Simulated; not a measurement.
# SbPbF2Br2, r2SCAN: a self-consistent calculation at fixed positions

Program: an electronic-structure code (development build), plane waves with its own PAW datasets. The cell is a crystal's, with a point defect. It was generated, and needn't be a real material.

## Input

Lengths are in Å, energies in eV and positions fractional. Keys for the starting density, mixing and convergence are left out.

```yaml
crystal:
  lattice:
    - [4.164647, 0.059105, 0.009551]
    - [0.059105, 4.219226, 0.005342]
    - [0.017343, 0.009699, 7.542259]
  atoms:
    - { symbol: Sb, position: [0.034608, 0.476982, 0.189292] }
    - { symbol: Pb, position: [0.499787, 0.016123, 0.815798] }
    - { symbol: F, position: [0.986569, 0.012358, 0.003285] }
    - { symbol: F, position: [0.51603, 0.512576, 0.994074] }
    - { symbol: Br, position: [0.001046, 0.511585, 0.640207] }
    - { symbol: Br, position: [0.474369, 0.011206, 0.327002] }
kpoints:
  mp_grid: { grid: [4, 4, 3], shift: [0.0, 0.0, 0.5] }
magnetization:
  spin_polarized: false
scf:
  occupations: { method: gaussian, width: 0.037 }
  lower_state_search: "off"
hamiltonian:
  pseudopotentials: { kind: paw }
  xc: r2scan
total_charge: 1
basis:
  ecutwfc: 500
```

## Result

- Free energy: -25635.1185 eV per cell, -4272.5198 eV per atom (its zero depends on the PAW datasets)
- Energy extrapolated to zero smearing: -25635.1185 eV per cell
- Valence electrons: 56
- k-points at the start of the run: 26
- Spin: not polarised

Electrons near each atom are the smooth valence density's integral over a sphere (radii in Å: Sb 1.40, Pb 1.40, F 0.96, Br 1.40). The spheres may overlap, only waves up to 11 Å⁻¹ are summed, and the values aren't ionic charges.

| Atom | Electrons |
|---|---|
| Sb 1 | 12.38 |
| Pb 2 | 11.67 |
| F 3 | 6.67 |
| F 4 | 6.66 |
| Br 5 | 5.98 |
| Br 6 | 5.95 |

Long-wave Fourier components of the smooth valence density, as its integral over the cell times exp(-iG·r), in electrons:

| h k l | d, Å | Re | Im |
|---|---|---|---|
| 0 0 1 | 7.542 | 16.6 | -1.53 |
| 0 1 0 | 4.218 | -1.04 | -2.51 |
| 1 0 0 | 4.163 | 0.93 | -1.91 |
| 0 0 2 | 3.771 | -4.43 | -0.94 |
| 0 1 1 | 3.685 | -0.39 | 9.52 |
| 0 1 -1 | 3.678 | 1.61 | -11.3 |
| 1 0 1 | 3.652 | -3.20 | -10.4 |
| 1 0 -1 | 3.638 | 1.83 | 11.7 |
| 1 1 0 | 3.006 | -10.8 | 0.39 |
| 1 -1 0 | 2.922 | -9.71 | 2.16 |
| 0 1 2 | 2.815 | 0.30 | 16.0 |
| 0 1 -2 | 2.808 | 0.28 | -13.1 |
| 1 0 2 | 2.801 | -1.07 | -13.1 |
| 1 1 1 | 2.797 | 6.96 | 1.24 |

This state isn't known to be the ground state.
